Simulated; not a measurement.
# Sr2F2Sb2S4, PBE: a self-consistent calculation at fixed positions

Program: an electronic-structure code (development build), plane waves with its own PAW datasets. The cell is a known structure type with other elements put in, then strained and with its atoms displaced. It was generated, and needn't be a real material.

## Input

Lengths are in Å, energies in eV and positions fractional. Keys for the starting density, mixing and convergence are left out.

```yaml
crystal:
  lattice:
    - [3.884297, 0.000721, 0.050804]
    - [0.000721, 4.118549, -0.034424]
    - [0.172053, -0.116582, 14.131093]
  atoms:
    - { symbol: Sr, position: [0.242825, 0.25529, 0.107564] }
    - { symbol: Sr, position: [0.755253, 0.709957, 0.904242] }
    - { symbol: F, position: [0.788665, 0.298717, 0.98641] }
    - { symbol: F, position: [0.287004, 0.765776, 0.996115] }
    - { symbol: Sb, position: [0.241455, 0.243873, 0.627767] }
    - { symbol: Sb, position: [0.723509, 0.731616, 0.375367] }
    - { symbol: S, position: [0.276301, 0.256163, 0.37428] }
    - { symbol: S, position: [0.794765, 0.735164, 0.625274] }
    - { symbol: S, position: [0.263584, 0.275328, 0.807831] }
    - { symbol: S, position: [0.690219, 0.769915, 0.193593] }
kpoints:
  mp_grid: { grid: [5, 5, 2], shift: [0.5, 0.5, 0.5] }
magnetization:
  spin_polarized: false
scf:
  occupations: { method: fermi_dirac }
  lower_state_search: "off"
hamiltonian:
  pseudopotentials: { kind: paw }
  xc: pbe
basis:
  ecutwfc: 420
```

## Result

- Free energy: -25293.0551 eV per cell, -2529.3055 eV per atom (its zero depends on the PAW datasets)
- Energy extrapolated to zero smearing: -25293.0395 eV per cell
- Valence electrons: 88
- k-points at the start of the run: 25
- Spin: not polarised

Electrons near each atom are the smooth valence density's integral over a sphere (radii in Å: Sr 1.40, F 0.96, Sb 1.40, S 1.32). The spheres may overlap, only waves up to 11 Å⁻¹ are summed, and the values aren't ionic charges.

| Atom | Electrons |
|---|---|
| Sr 1 | 8.02 |
| Sr 2 | 8.27 |
| F 3 | 6.76 |
| F 4 | 6.75 |
| Sb 5 | 12.85 |
| Sb 6 | 12.83 |
| S 7 | 5.22 |
| S 8 | 5.21 |
| S 9 | 5.28 |
| S 10 | 5.32 |

Long-wave Fourier components of the smooth valence density, as its integral over the cell times exp(-iG·r), in electrons:

| h k l | d, Å | Re | Im |
|---|---|---|---|
| 0 0 1 | 14.126 | 4.72 | 0.41 |
| 0 0 2 | 7.063 | 9.76 | 1.25 |
| 0 0 3 | 4.709 | 22.9 | 2.34 |
| 0 1 0 | 4.118 | -4.54 | 0.09 |
| 0 1 -1 | 3.971 | -11.8 | 1.23 |
| 0 1 1 | 3.936 | 8.18 | -0.56 |
| 1 0 0 | 3.883 | -1.92 | -0.45 |
| 1 0 1 | 3.769 | 9.20 | 3.91 |
| 1 0 -1 | 3.720 | -8.37 | -3.52 |
| 0 1 -2 | 3.584 | 16.8 | 4.81 |
| 0 1 2 | 3.532 | -20.0 | -1.93 |
| 0 0 4 | 3.531 | -22.8 | 4.66 |
| 1 0 2 | 3.440 | -18.6 | -1.62 |
| 1 0 -2 | 3.367 | 20.9 | 3.96 |

This state isn't known to be the ground state.
